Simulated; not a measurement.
# Ag6TeCs2, a composed functional: a self-consistent calculation at fixed positions

Program: an electronic-structure code (development build), plane waves with its own PAW datasets. The cell is a known structure type with other elements put in, then strained and with its atoms displaced. It was generated, and needn't be a real material.

## Input

Lengths are in Å, energies in eV and positions fractional. Keys for the starting density, mixing and convergence are left out.

```yaml
crystal:
  lattice:
    - [0.014034, 4.926965, 4.950006]
    - [5.01363, -0.018631, 4.982672]
    - [5.014319, 4.960319, -0.01932]
  atoms:
    - { symbol: Ag, position: [0.689476, 0.281805, 0.270676] }
    - { symbol: Ag, position: [0.234672, 0.749689, 0.246273] }
    - { symbol: Ag, position: [0.244143, 0.742463, 0.760971] }
    - { symbol: Ag, position: [0.722428, 0.264052, 0.779584] }
    - { symbol: Ag, position: [0.262283, 0.219786, 0.764915] }
    - { symbol: Ag, position: [0.729948, 0.75126, 0.249427] }
    - { symbol: Te, position: [0.02585, 0.028433, 0.958858] }
    - { symbol: Cs, position: [0.222906, 0.231085, 0.260533] }
    - { symbol: Cs, position: [0.753547, 0.745707, 0.763847] }
kpoints:
  mp_grid: { grid: [3, 3, 3], shift: [0.5, 0.5, 0.5] }
magnetization:
  spin_polarized: false
scf:
  occupations: { method: fermi_dirac }
  lower_state_search: "off"
hamiltonian:
  pseudopotentials: { kind: paw }
  xc: { exchange: r2scan, correlation: pbe }
basis:
  ecutwfc: 500
```

## Result

- Free energy: -63979.6096 eV per cell, -7108.8455 eV per atom (its zero depends on the PAW datasets)
- Energy extrapolated to zero smearing: -63979.5171 eV per cell
- Valence electrons: 148
- k-points at the start of the run: 14
- Spin: not polarised

Electrons near each atom are the smooth valence density's integral over a sphere (radii in Å: Ag 1.40, Te 1.40, Cs 1.40). The spheres may overlap, only waves up to 11 Å⁻¹ are summed, and the values aren't ionic charges.

| Atom | Electrons |
|---|---|
| Ag 1 | 17.96 |
| Ag 2 | 18.07 |
| Ag 3 | 18.10 |
| Ag 4 | 18.11 |
| Ag 5 | 18.42 |
| Ag 6 | 17.95 |
| Te 7 | 14.86 |
| Cs 8 | 6.73 |
| Cs 9 | 6.73 |

Long-wave Fourier components of the smooth valence density, as its integral over the cell times exp(-iG·r), in electrons:

| h k l | d, Å | Re | Im |
|---|---|---|---|
| 0 0 1 | 5.769 | 17.3 | 3.12 |
| 0 1 0 | 5.768 | 11.4 | -1.67 |
| 1 1 1 | 5.739 | 14.1 | -1.29 |
| 1 0 0 | 5.718 | 4.03 | -3.48 |
| 0 1 1 | 5.007 | 34.0 | 4.19 |
| 1 1 0 | 4.976 | 33.0 | -2.47 |
| 1 0 1 | 4.953 | 33.0 | 2.38 |
| 1 2 1 | 3.534 | -9.88 | -5.89 |
| 0 1 -1 | 3.529 | -10.1 | -7.55 |
| 1 1 2 | 3.526 | -9.23 | 6.33 |
| 1 0 -1 | 3.525 | -9.47 | -7.56 |
| 1 -1 0 | 3.516 | -7.24 | -14.1 |
| 2 1 1 | 3.492 | -10.6 | -1.59 |
| 0 1 2 | 3.018 | 19.2 | 0.53 |

This state isn't known to be the ground state.
